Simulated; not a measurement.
# CdMgC2O6, PBE: a self-consistent calculation at fixed positions

Program: an electronic-structure code (development build), plane waves with its own PAW datasets. The cell is strained, with displaced atoms. It was generated, and needn't be a real material.

## Input

Lengths are in Å, energies in eV and positions fractional. Keys for the starting density, mixing and convergence are left out.

```yaml
crystal:
  lattice:
    - [2.435264, 4.108368, 0.005021]
    - [-2.356547, 4.06292, -0.010005]
    - [-0.009839, -2.726904, 5.196298]
  atoms:
    - { symbol: Cd, position: [0.011724, 0.979056, 0.989145] }
    - { symbol: Mg, position: [0.515164, 0.484253, 0.499965] }
    - { symbol: C, position: [0.239763, 0.230086, 0.724019] }
    - { symbol: C, position: [0.756582, 0.746455, 0.259922] }
    - { symbol: O, position: [0.747734, 0.782666, 0.843227] }
    - { symbol: O, position: [0.317974, 0.720259, 0.831529] }
    - { symbol: O, position: [0.790561, 0.290446, 0.849471] }
    - { symbol: O, position: [0.234595, 0.232718, 0.177261] }
    - { symbol: O, position: [0.66921, 0.243112, 0.140166] }
    - { symbol: O, position: [0.232005, 0.689536, 0.172707] }
kpoints:
  mp_grid: { grid: [5, 5, 4], shift: [0.5, 0.5, 0.5] }
magnetization:
  spin_polarized: false
scf:
  occupations: { method: fermi_dirac }
  lower_state_search: "off"
hamiltonian:
  pseudopotentials: { kind: paw }
  xc: pbe
basis:
  ecutwfc: 420
```

## Result

- Free energy: -14046.3726 eV per cell, -1404.6373 eV per atom (its zero depends on the PAW datasets)
- Energy extrapolated to zero smearing: -14046.2987 eV per cell
- Valence electrons: 74
- k-points at the start of the run: 50
- Spin: not polarised

Electrons near each atom are the smooth valence density's integral over a sphere (radii in Å: Cd 1.40, Mg 1.40, C 1.06, O 0.95). The spheres may overlap, only waves up to 11 Å⁻¹ are summed, and the values aren't ionic charges.

| Atom | Electrons |
|---|---|
| Cd 1 | 23.06 |
| Mg 2 | 9.18 |
| C 3 | 2.83 |
| C 4 | 2.82 |
| O 5 | 5.75 |
| O 6 | 5.72 |
| O 7 | 5.80 |
| O 8 | 5.68 |
| O 9 | 5.57 |
| O 10 | 5.69 |

Long-wave Fourier components of the smooth valence density, as its integral over the cell times exp(-iG·r), in electrons:

| h k l | d, Å | Re | Im |
|---|---|---|---|
| 0 0 1 | 5.195 | 25.0 | 0.91 |
| 1 0 0 | 4.031 | 5.57 | -0.75 |
| 0 1 0 | 3.958 | 5.40 | 0.92 |
| 1 1 -1 | 3.953 | 6.94 | -0.26 |
| 1 0 -1 | 3.668 | 25.3 | -1.10 |
| 0 1 -1 | 3.637 | 24.6 | 0.68 |
| 1 1 0 | 3.616 | 25.2 | 1.69 |
| 1 0 1 | 2.853 | 13.9 | 1.01 |
| 1 1 -2 | 2.821 | 15.9 | -1.05 |
| 0 1 1 | 2.815 | 14.5 | 2.85 |
| 0 0 2 | 2.597 | 4.68 | 1.84 |
| 1 0 -2 | 2.490 | 12.6 | 0.47 |
| 0 1 -2 | 2.488 | 13.3 | -1.77 |
| 1 1 1 | 2.476 | 13.3 | 2.83 |

This state isn't known to be the ground state.
